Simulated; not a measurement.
# Sn2Lu2Ag2, PBE: a self-consistent calculation at fixed positions

Program: an electronic-structure code (development build), plane waves with its own PAW datasets. The cell matches entry 7209347 of the Crystallography Open Database, at 1.028 times its volume per atom.

## Input

Lengths are in Å, energies in eV and positions fractional. Keys for the starting density, mixing and convergence are left out.

```yaml
crystal:
  lattice:
    - [4.677385, 0.0, 0.0]
    - [-2.338693, 4.050737, 0.0]
    - [0.0, 0.0, 7.298134]
  atoms:
    - { symbol: Sn, position: [0.3333, 0.6667, 0.279] }
    - { symbol: Sn, position: [0.6666, 0.3333, 0.779] }
    - { symbol: Lu, position: [0.0, 0.0, 0.0] }
    - { symbol: Lu, position: [0.0, 0.0, 0.5] }
    - { symbol: Ag, position: [0.3333, 0.6667, 0.685] }
    - { symbol: Ag, position: [0.6666, 0.3333, 0.185] }
kpoints:
  mp_grid: { grid: [5, 5, 3], shift: [0.0, 0.0, 0.5] }
magnetization:
  spin_polarized: false
scf:
  occupations: { method: fermi_dirac }
  lower_state_search: "off"
hamiltonian:
  pseudopotentials: { kind: paw }
  xc: pbe
basis:
  ecutwfc: 420
```

## Result

- Free energy: -56697.4131 eV per cell, -9449.5688 eV per atom (its zero depends on the PAW datasets)
- Energy extrapolated to zero smearing: -56697.3937 eV per cell
- Valence electrons: 116
- k-points at the start of the run: 24
- Spin: not polarised

Electrons near each atom are the smooth valence density's integral over a sphere (radii in Å: Sn 1.40, Lu 1.40, Ag 1.40). The spheres may overlap, only waves up to 11 Å⁻¹ are summed, and the values aren't ionic charges.

| Atom | Electrons |
|---|---|
| Sn 1 | 12.40 |
| Sn 2 | 12.40 |
| Lu 3 | 22.81 |
| Lu 4 | 22.81 |
| Ag 5 | 18.20 |
| Ag 6 | 18.20 |

Long-wave Fourier components of the smooth valence density, as its integral over the cell times exp(-iG·r), in electrons:

| h k l | d, Å | Re | Im |
|---|---|---|---|
| 0 1 0 | 4.051 | 14.5 | 0.00 |
| 1 0 0 | 4.051 | 14.4 | -0.01 |
| 1 -1 0 | 4.051 | 14.4 | -0.01 |
| 0 0 2 | 3.649 | 0.57 | -14.0 |
| 0 1 1 | 3.542 | -6.45 | -12.6 |
| 0 1 -1 | 3.542 | 6.45 | -12.6 |
| 1 0 1 | 3.542 | 6.44 | 12.6 |
| 1 0 -1 | 3.542 | -6.45 | 12.6 |
| 1 -1 1 | 3.542 | -6.44 | -12.6 |
| 1 -1 -1 | 3.542 | 6.45 | -12.6 |
| 0 1 2 | 2.711 | 47.0 | 5.80 |
| 0 1 -2 | 2.711 | 47.0 | -5.80 |
| 1 0 2 | 2.711 | 47.0 | 5.81 |
| 1 0 -2 | 2.711 | 47.0 | -5.80 |

This state isn't known to be the ground state.
